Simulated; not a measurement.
# LaPd2Si2, r2SCANh: a self-consistent calculation at fixed positions

Program: an electronic-structure code (development build), plane waves with its own PAW datasets. The cell is strained, with displaced atoms. It was generated, and needn't be a real material.

## Input

Lengths are in Å, energies in eV and positions fractional. Keys for the starting density, mixing and convergence are left out.

```yaml
crystal:
  lattice:
    - [0.000456, 4.303489, 0.000148]
    - [4.307334, 0.000456, -0.000828]
    - [2.154849, 2.151802, -4.966939]
  atoms:
    - { symbol: La, position: [0.078814, 0.029696, 0.937415] }
    - { symbol: Pd, position: [0.727662, 0.320894, 0.505037], spin: 1.0 }
    - { symbol: Pd, position: [0.276955, 0.714236, 0.530167], spin: 1.0 }
    - { symbol: Si, position: [0.46911, 0.306473, 0.246088] }
    - { symbol: Si, position: [0.603752, 0.684558, 0.709216] }
kpoints:
  mp_grid: { grid: [3, 3, 2], shift: [0, 0, 0] }
magnetization:
  spin_polarized: true
scf:
  occupations: { method: fermi_dirac }
hamiltonian:
  pseudopotentials: { kind: paw }
  xc: r2scanh
basis:
  ecutwfc: 500
```

## Result

The hybrid ran on the mesh above. Its free energy and density were then corrected to a 5×5×4 mesh, by adding the change that an r2SCAN run showed between the two meshes.

- Free energy: -21515.1928 eV per cell, -4303.0386 eV per atom (its zero depends on the PAW datasets)
- Valence electrons: 55
- k-points at the start of the run: 10
- Spin: collinear, with every site's spin moment under 0.01 μB

Electrons near each atom are the smooth valence density's integral over a sphere (radii in Å: La 1.40, Pd 1.40, Si 1.40). The spheres may overlap, only waves up to 11 Å⁻¹ are summed, and the values aren't ionic charges.

| Atom | Electrons |
|---|---|
| La 1 | 8.26 |
| Pd 2 | 17.81 |
| Pd 3 | 17.87 |
| Si 4 | 3.54 |
| Si 5 | 4.31 |

Long-wave Fourier components of the smooth valence density, as the integral over the cell of the density times exp(-iG·r), in electrons:

| h k l | d, Å | Re | Im |
|---|---|---|---|
| 0 0 1 | 4.967 | -24.0 | 6.11 |
| 0 1 1 | 3.952 | 9.24 | -0.92 |
| 0 1 0 | 3.951 | -4.81 | -0.12 |
| 1 0 0 | 3.949 | -2.63 | -1.95 |
| 1 0 1 | 3.949 | 11.1 | -1.33 |
| 1 1 1 | 3.045 | -16.8 | 4.27 |
| 1 -1 0 | 3.044 | -15.4 | -3.63 |
| 0 1 2 | 2.626 | -0.21 | 3.13 |
| 0 1 -1 | 2.625 | 12.2 | -1.78 |
| 1 0 -1 | 2.624 | 4.10 | -2.38 |
| 1 0 2 | 2.624 | -2.05 | 2.49 |
| 1 1 2 | 2.596 | 22.0 | -6.66 |
| 1 -1 -1 | 2.596 | 21.3 | 1.69 |
| 1 1 0 | 2.595 | 22.3 | -4.42 |

This state isn't known to be the ground state.
